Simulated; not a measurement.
# PbF2, a composed functional: a self-consistent calculation at fixed positions

Program: an electronic-structure code (development build), plane waves with its own PAW datasets. The cell is strained, with displaced atoms. It was generated, and needn't be a real material.

## Input

Lengths are in Å, energies in eV and positions fractional. Keys for the starting density, mixing and convergence are left out.

```yaml
crystal:
  lattice:
    - [0.036299, 2.869012, 3.022093]
    - [2.976532, 0.009669, 3.048722]
    - [2.929644, 2.848754, 0.056557]
  atoms:
    - { symbol: Pb, position: [0.029861, 0.995516, 0.004084] }
    - { symbol: F, position: [0.311691, 0.143344, 0.249769] }
    - { symbol: F, position: [0.756684, 0.691566, 0.838299] }
kpoints:
  mp_grid: { grid: [3, 3, 3], shift: [0, 0, 0] }
magnetization:
  spin_polarized: false
scf:
  occupations: { method: fermi_dirac }
hamiltonian:
  pseudopotentials: { kind: paw }
  xc: { preset: r2scan0, exx: 0.108 }
basis:
  ecutwfc: 500
```

## Result

The hybrid ran on the mesh above. Its free energy and density were then corrected to a 5×5×5 mesh, by adding the change that an r2SCAN run showed between the two meshes.

- Free energy: -13540.4059 eV per cell, -4513.4686 eV per atom (its zero depends on the PAW datasets)
- Valence electrons: 28
- k-points at the start of the run: 14
- Spin: not polarised

Electrons near each atom are the smooth valence density's integral over a sphere (radii in Å: Pb 1.40, F 0.96). The spheres may overlap, only waves up to 11 Å⁻¹ are summed, and the values aren't ionic charges.

| Atom | Electrons |
|---|---|
| Pb 1 | 11.77 |
| F 2 | 6.74 |
| F 3 | 6.74 |

Long-wave Fourier components of the smooth valence density, as its integral over the cell times exp(-iG·r), in electrons:

| h k l | d, Å | Re | Im |
|---|---|---|---|
| 1 1 1 | 3.421 | 5.28 | -1.57 |
| 0 1 0 | 3.406 | 9.92 | 1.19 |
| 1 0 0 | 3.368 | 6.20 | -1.11 |
| 0 0 1 | 3.337 | 11.3 | -1.11 |
| 1 1 0 | 3.006 | -3.22 | -4.49 |
| 0 1 1 | 2.934 | -2.39 | -2.36 |
| 1 0 1 | 2.854 | -2.52 | 3.57 |
| 1 2 1 | 2.130 | 11.5 | 3.36 |
| 2 1 1 | 2.080 | 12.6 | -3.23 |
| 1 0 -1 | 2.071 | 12.1 | -0.29 |
| 0 1 -1 | 2.059 | 10.3 | 6.10 |
| 1 -1 0 | 2.050 | 10.3 | -6.21 |
| 1 1 2 | 2.042 | 11.3 | -2.67 |
| 2 2 1 | 1.819 | 4.99 | -0.67 |

This state isn't known to be the ground state.
